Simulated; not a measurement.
# LaNiGa3, a composed functional: a self-consistent calculation at fixed positions

Program: an electronic-structure code (development build), plane waves with its own PAW datasets. The cell is a known structure type with other elements put in, then strained and with its atoms displaced. It was generated, and needn't be a real material.

## Input

Lengths are in Å, energies in eV and positions fractional. Keys for the starting density, mixing and convergence are left out.

```yaml
crystal:
  lattice:
    - [-0.085252, 4.202, 0.103651]
    - [4.208633, -0.085252, 0.144801]
    - [1.885102, 1.931969, -4.810149]
  atoms:
    - { symbol: La, position: [0.104554, 0.147044, 0.721999] }
    - { symbol: Ni, position: [0.542672, 0.508107, 0.98336] }
    - { symbol: Ga, position: [0.873216, 0.350076, 0.232691] }
    - { symbol: Ga, position: [0.352852, 0.864827, 0.26675] }
    - { symbol: Ga, position: [0.742085, 0.749223, 0.530931] }
kpoints:
  mp_grid: { grid: [5, 5, 4], shift: [0.0, 0.0, 0.0] }
magnetization:
  spin_polarized: false
scf:
  occupations: { method: methfessel_paxton, width: 0.0149 }
  lower_state_search: "off"
hamiltonian:
  pseudopotentials: { kind: paw }
  xc:
    exchange: { pbe: { weight: 1.0, kappa: 0.612, mu: 0.1521 } }
    correlation: pbe
basis:
  ecutwfc: 420
```

## Result

- Free energy: -23240.1928 eV per cell, -4648.0386 eV per atom (its zero depends on the PAW datasets)
- Energy extrapolated to zero smearing: -23240.1928 eV per cell
- Valence electrons: 68
- k-points at the start of the run: 51
- Spin: not polarised

Electrons near each atom are the smooth valence density's integral over a sphere (radii in Å: La 1.40, Ni 1.38, Ga 1.40). The spheres may overlap, only waves up to 11 Å⁻¹ are summed, and the values aren't ionic charges.

| Atom | Electrons |
|---|---|
| La 1 | 8.31 |
| Ni 2 | 17.89 |
| Ga 3 | 12.34 |
| Ga 4 | 12.28 |
| Ga 5 | 12.54 |

Long-wave Fourier components of the smooth valence density, as its integral over the cell times exp(-iG·r), in electrons:

| h k l | d, Å | Re | Im |
|---|---|---|---|
| 0 0 1 | 4.920 | 3.85 | -11.1 |
| 0 1 0 | 3.965 | -11.0 | 5.83 |
| 1 0 0 | 3.934 | -9.52 | 9.94 |
| 1 0 1 | 3.788 | -13.2 | -1.94 |
| 0 1 1 | 3.765 | -15.1 | -9.11 |
| 1 -1 0 | 3.034 | 8.20 | -0.84 |
| 1 1 1 | 2.905 | 8.07 | -6.83 |
| 0 1 -1 | 2.680 | -14.5 | -8.62 |
| 1 0 -1 | 2.652 | -10.3 | -3.46 |
| 1 1 0 | 2.601 | 6.66 | -23.8 |
| 1 -1 1 | 2.599 | 3.51 | 19.2 |
| 1 -1 -1 | 2.566 | 3.44 | -25.0 |
| 1 0 2 | 2.521 | -10.4 | 7.73 |
| 0 1 2 | 2.499 | -14.7 | 9.71 |

This state isn't known to be the ground state.
